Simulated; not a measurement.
# Y2Pd4Si4, r2SCAN: a self-consistent calculation at fixed positions

Program: an electronic-structure code (development build), plane waves with its own PAW datasets. The cell is strained, with displaced atoms. It was generated, and needn't be a real material.

## Input

Lengths are in Å, energies in eV and positions fractional. Keys for the starting density, mixing and convergence are left out.

```yaml
crystal:
  lattice:
    - [-2.103043, 1.853501, 4.839617]
    - [4.106849, 0.02261, -0.051068]
    - [2.148262, 6.109214, -5.050641]
  atoms:
    - { symbol: "Y", position: [0.007262, 0.999953, 0.002543] }
    - { symbol: "Y", position: [0.488937, 0.003701, 0.504098] }
    - { symbol: Pd, position: [0.127628, 0.287866, 0.624327] }
    - { symbol: Pd, position: [0.617482, 0.240797, 0.118639] }
    - { symbol: Pd, position: [0.390836, 0.749002, 0.876571] }
    - { symbol: Pd, position: [0.861138, 0.750847, 0.361704] }
    - { symbol: Si, position: [0.074894, 0.386721, 0.313113] }
    - { symbol: Si, position: [0.573563, 0.353055, 0.81622] }
    - { symbol: Si, position: [0.449679, 0.659838, 0.185442] }
    - { symbol: Si, position: [0.951694, 0.616258, 0.690439] }
kpoints:
  mp_grid: { grid: [4, 5, 3], shift: [0.0, 0.5, 0.5] }
magnetization:
  spin_polarized: false
scf:
  occupations: { method: fermi_dirac }
  lower_state_search: "off"
hamiltonian:
  pseudopotentials: { kind: paw }
  xc: r2scan
basis:
  ecutwfc: 500
```

## Result

- Free energy: -38226.9805 eV per cell, -3822.6980 eV per atom (its zero depends on the PAW datasets)
- Energy extrapolated to zero smearing: -38226.9107 eV per cell
- Valence electrons: 110
- k-points at the start of the run: 31
- Spin: not polarised

Electrons near each atom are the smooth valence density's integral over a sphere (radii in Å: Y 1.40, Pd 1.40, Si 1.40). The spheres may overlap, only waves up to 11 Å⁻¹ are summed, and the values aren't ionic charges.

| Atom | Electrons |
|---|---|
| Y 1 | 8.90 |
| Y 2 | 8.88 |
| Pd 3 | 17.84 |
| Pd 4 | 17.89 |
| Pd 5 | 17.89 |
| Pd 6 | 17.85 |
| Si 7 | 3.87 |
| Si 8 | 4.01 |
| Si 9 | 4.28 |
| Si 10 | 3.98 |

Long-wave Fourier components of the smooth valence density, as its integral over the cell times exp(-iG·r), in electrons:

| h k l | d, Å | Re | Im |
|---|---|---|---|
| 0 0 1 | 7.500 | 1.71 | -0.52 |
| 1 0 0 | 4.901 | -2.64 | 0.35 |
| 1 0 -1 | 4.861 | -44.5 | 2.02 |
| 1 -1 -1 | 3.816 | 11.2 | 1.11 |
| 0 0 2 | 3.750 | 7.26 | -0.61 |
| 0 1 0 | 3.749 | 5.92 | 0.36 |
| 1 0 1 | 3.615 | 7.71 | 0.52 |
| 0 1 1 | 3.571 | 4.31 | -2.34 |
| 1 -1 0 | 3.570 | -1.27 | 2.99 |
| 1 0 -2 | 3.568 | -0.08 | -0.79 |
| 1 -1 -2 | 3.254 | -2.13 | -3.92 |
| 0 1 -1 | 3.172 | 1.38 | 3.10 |
| 0 1 2 | 2.871 | -30.9 | -1.35 |
| 1 -1 1 | 2.842 | -30.9 | -3.76 |

This state isn't known to be the ground state.
